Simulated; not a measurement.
# InNi3, a composed functional: a self-consistent calculation at fixed positions

Program: an electronic-structure code (development build), plane waves with its own PAW datasets. The cell is a known structure type with other elements put in, at an estimated volume. It was generated, and needn't be a real material.

## Input

Lengths are in Å, energies in eV and positions fractional. Keys for the starting density, mixing and convergence are left out.

```yaml
crystal:
  lattice:
    - [3.591024, 0.0, 0.0]
    - [0.0, 3.591024, 0.0]
    - [0.0, 0.0, 3.591024]
  atoms:
    - { symbol: In, position: [0.0, 0.0, 0.0] }
    - { symbol: Ni, position: [0.0, 0.5, 0.5], spin: 2.0 }
    - { symbol: Ni, position: [0.5, 0.0, 0.5], spin: 2.0 }
    - { symbol: Ni, position: [0.5, 0.5, 0.0], spin: 2.0 }
kpoints:
  mp_grid: { grid: [5, 5, 5], shift: [0, 0, 0] }
magnetization:
  spin_polarized: true
scf:
  occupations: { method: fermi_dirac }
hamiltonian:
  pseudopotentials: { kind: paw }
  xc:
    exchange: hjs_pbesol
    correlation: pbesol
    exx: { coeff: 0.316, omega: 0.214 }
basis:
  ecutwfc: 420
```

## Result

- Free energy: -23001.1652 eV per cell, -5750.2913 eV per atom (its zero depends on the PAW datasets)
- Energy extrapolated to zero smearing: -23001.1472 eV per cell
- Valence electrons: 67
- k-points at the start of the run: 10
- Spin: collinear
- Total spin moment of the cell: about 2.2 μB

Electrons near each atom are the smooth valence density's integral over a sphere (radii in Å: In 1.40, Ni 1.38). The spheres may overlap, only waves up to 11 Å⁻¹ are summed, and the values aren't ionic charges. The spin moments are the program's own, from other spheres that don't overlap.

| Atom | Electrons | Spin moment, μB |
|---|---|---|
| In 1 | 12.14 | -0.04 |
| Ni 2 | 18.03 | 0.79 |
| Ni 3 | 18.03 | 0.79 |
| Ni 4 | 18.03 | 0.79 |

Long-wave Fourier components of the smooth valence density, as the integral over the cell of the density times exp(-iG·r), in electrons:

| h k l | d, Å | Re | Im |
|---|---|---|---|
| 0 0 1 | 3.591 | -5.97 | 0.00 |
| 0 1 0 | 3.591 | -5.97 | 0.00 |
| 1 0 0 | 3.591 | -5.97 | 0.00 |
| 0 1 1 | 2.539 | -6.11 | 0.00 |
| 0 1 -1 | 2.539 | -6.11 | 0.00 |
| 1 0 1 | 2.539 | -6.11 | 0.00 |
| 1 0 -1 | 2.539 | -6.11 | 0.00 |
| 1 1 0 | 2.539 | -6.11 | 0.00 |
| 1 -1 0 | 2.539 | -6.11 | 0.00 |
| 1 1 1 | 2.073 | 37.4 | 0.00 |
| 1 1 -1 | 2.073 | 37.4 | 0.00 |
| 1 -1 1 | 2.073 | 37.4 | 0.00 |
| 1 -1 -1 | 2.073 | 37.4 | 0.00 |
| 0 0 2 | 1.796 | 32.6 | 0.00 |

This state isn't known to be the ground state.
